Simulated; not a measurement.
# Ta2S4Fe2, PBE with on-site exact exchange: a self-consistent calculation at fixed positions

Program: an electronic-structure code (development build), plane waves with its own PAW datasets. The cell is a known structure type with other elements put in, at an estimated volume. It was generated, and needn't be a real material.

## Input

Lengths are in Å, energies in eV and positions fractional. Keys for the starting density, mixing and convergence are left out.

```yaml
crystal:
  lattice:
    - [1.56274978, 2.70675941, 0.0]
    - [-1.56274978, 2.70675941, 0.0]
    - [0.0, 0.0, 16.4841137]
  symmetry: { detect: false, time_reversal: true }
  atoms:
    - { symbol: Ta, position: [0.3333, 0.3334, 0.25] }
    - { symbol: Ta, position: [0.6666, 0.6667, 0.75] }
    - { symbol: S, position: [0.0, 0.0, 0.1606] }
    - { symbol: S, position: [0.0, 0.0, 0.6606] }
    - { symbol: S, position: [0.0, 0.0, 0.3394] }
    - { symbol: S, position: [0.0, 0.0, 0.8394] }
    - { symbol: Fe, position: [0.0, 0.0, 0.0], spin: 4.0 }
    - { symbol: Fe, position: [0.0, 0.0, 0.5], spin: 4.0 }
kpoints:
  mp_grid: { grid: [7, 7, 2], shift: [0.0, 0.0, 0.5] }
magnetization:
  spin_polarized: true
scf:
  occupations: { method: fermi_dirac, width: 0.0225 }
  lower_state_search: standard
hamiltonian:
  pseudopotentials: { kind: paw }
  xc: pbe
  hubbard:
    projectors: all-electron-ortho-atomic
    sites: [{ species: Fe, l: d, exx: { coeff: 0.3 } }]
basis:
  ecutwfc: 420
```

## Result

- Free energy: -32418.1903 eV per cell, -4052.2738 eV per atom (its zero depends on the PAW datasets)
- Energy extrapolated to zero smearing: -32418.1867 eV per cell
- Valence electrons: 82
- k-points at the start of the run: 49
- Spin: collinear
- Total spin moment of the cell: about 0.1 μB

Electrons near each atom are the smooth valence density's integral over a sphere (radii in Å: Ta 1.40, S 1.32, Fe 1.40). The spheres may overlap, only waves up to 11 Å⁻¹ are summed, and the values aren't ionic charges. The spin moments are the program's own, from other spheres that don't overlap.

| Atom | Electrons | Spin moment, μB |
|---|---|---|
| Ta 1 | 12.02 | 0.00 |
| Ta 2 | 12.02 | 0.00 |
| S 3 | 5.81 | 0.00 |
| S 4 | 5.81 | 0.00 |
| S 5 | 5.81 | 0.00 |
| S 6 | 5.81 | 0.00 |
| Fe 7 | 14.78 | 3.71 |
| Fe 8 | 14.78 | -3.69 |

Long-wave Fourier components of the smooth valence density, as its integral over the cell times exp(-iG·r), in electrons:

| h k l | d, Å | Re | Im |
|---|---|---|---|
| 0 0 2 | 8.242 | -2.64 | 0.00 |
| 0 0 4 | 4.121 | 34.0 | 0.00 |
| 0 0 6 | 2.747 | 18.5 | 0.00 |
| 0 1 0 | 2.707 | 23.9 | 0.00 |
| 1 0 0 | 2.707 | 23.9 | 0.00 |
| 1 1 0 | 2.707 | 23.9 | 0.00 |
| 0 1 1 | 2.671 | -9.92 | 0.00 |
| 0 1 -1 | 2.671 | 9.91 | 0.00 |
| 1 0 1 | 2.671 | -9.90 | 0.00 |
| 1 0 -1 | 2.671 | 9.93 | 0.00 |
| 1 1 1 | 2.671 | 9.90 | 0.00 |
| 1 1 -1 | 2.671 | -9.93 | 0.00 |
| 0 1 2 | 2.572 | 22.4 | 0.00 |
| 0 1 -2 | 2.572 | 22.4 | 0.00 |

This state isn't known to be the ground state.
